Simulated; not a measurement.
# Au3RbSe2, r2SCAN: a self-consistent calculation at fixed positions

Program: an electronic-structure code (development build), plane waves with its own PAW datasets. The cell is disordered. It was generated, and needn't be a real material.

## Input

Lengths are in Å, energies in eV and positions fractional. Keys for the starting density, mixing and convergence are left out.

```yaml
crystal:
  lattice:
    - [4.247203, 0.325902, -0.28371]
    - [-0.362674, 6.75984, -0.620337]
    - [-0.554845, 0.736286, 6.584546]
  atoms:
    - { symbol: Au, position: [0.929531, 0.526931, 0.465407] }
    - { symbol: Au, position: [0.823112, 0.240355, 0.964077] }
    - { symbol: Au, position: [0.492586, 0.611995, 0.775466] }
    - { symbol: Rb, position: [0.398016, 0.906449, 0.23607] }
    - { symbol: Se, position: [0.370042, 0.410934, 0.193564] }
    - { symbol: Se, position: [0.971992, 0.111589, 0.582946] }
kpoints:
  mp_grid: { grid: [4, 3, 3], shift: [0.0, 0.5, 0.0] }
magnetization:
  spin_polarized: false
scf:
  occupations: { method: fermi_dirac }
  lower_state_search: "off"
hamiltonian:
  pseudopotentials: { kind: paw }
  xc: r2scan
basis:
  ecutwfc: 500
```

## Result

- Free energy: -53723.1638 eV per cell, -8953.8606 eV per atom (its zero depends on the PAW datasets)
- Energy extrapolated to zero smearing: -53723.1054 eV per cell
- Valence electrons: 98
- k-points at the start of the run: 19
- Spin: not polarised

Electrons near each atom are the smooth valence density's integral over a sphere (radii in Å: Au 1.40, Rb 1.40, Se 1.40). The spheres may overlap, only waves up to 11 Å⁻¹ are summed, and the values aren't ionic charges.

| Atom | Electrons |
|---|---|
| Au 1 | 17.59 |
| Au 2 | 17.61 |
| Au 3 | 17.59 |
| Rb 4 | 7.46 |
| Se 5 | 14.76 |
| Se 6 | 14.71 |

Long-wave Fourier components of the smooth valence density, as the integral over the cell of the density times exp(-iG·r), in electrons:

| h k l | d, Å | Re | Im |
|---|---|---|---|
| 0 1 0 | 6.792 | -24.0 | -16.3 |
| 0 0 1 | 6.580 | -4.37 | 3.35 |
| 0 1 1 | 4.795 | -3.39 | -8.16 |
| 0 1 -1 | 4.660 | 6.14 | -13.1 |
| 1 0 0 | 4.225 | 4.24 | 8.11 |
| 1 0 -1 | 3.808 | -8.73 | -2.33 |
| 1 1 0 | 3.641 | 21.3 | -16.2 |
| 1 -1 0 | 3.536 | 1.46 | 20.0 |
| 0 2 0 | 3.396 | 10.4 | -15.4 |
| 1 0 1 | 3.347 | -33.2 | 3.80 |
| 1 1 -1 | 3.340 | -0.05 | -13.9 |
| 1 -1 -1 | 3.303 | 11.3 | 1.14 |
| 0 0 2 | 3.290 | 3.32 | -3.42 |
| 0 2 1 | 3.054 | 7.55 | 5.40 |

This state isn't known to be the ground state.
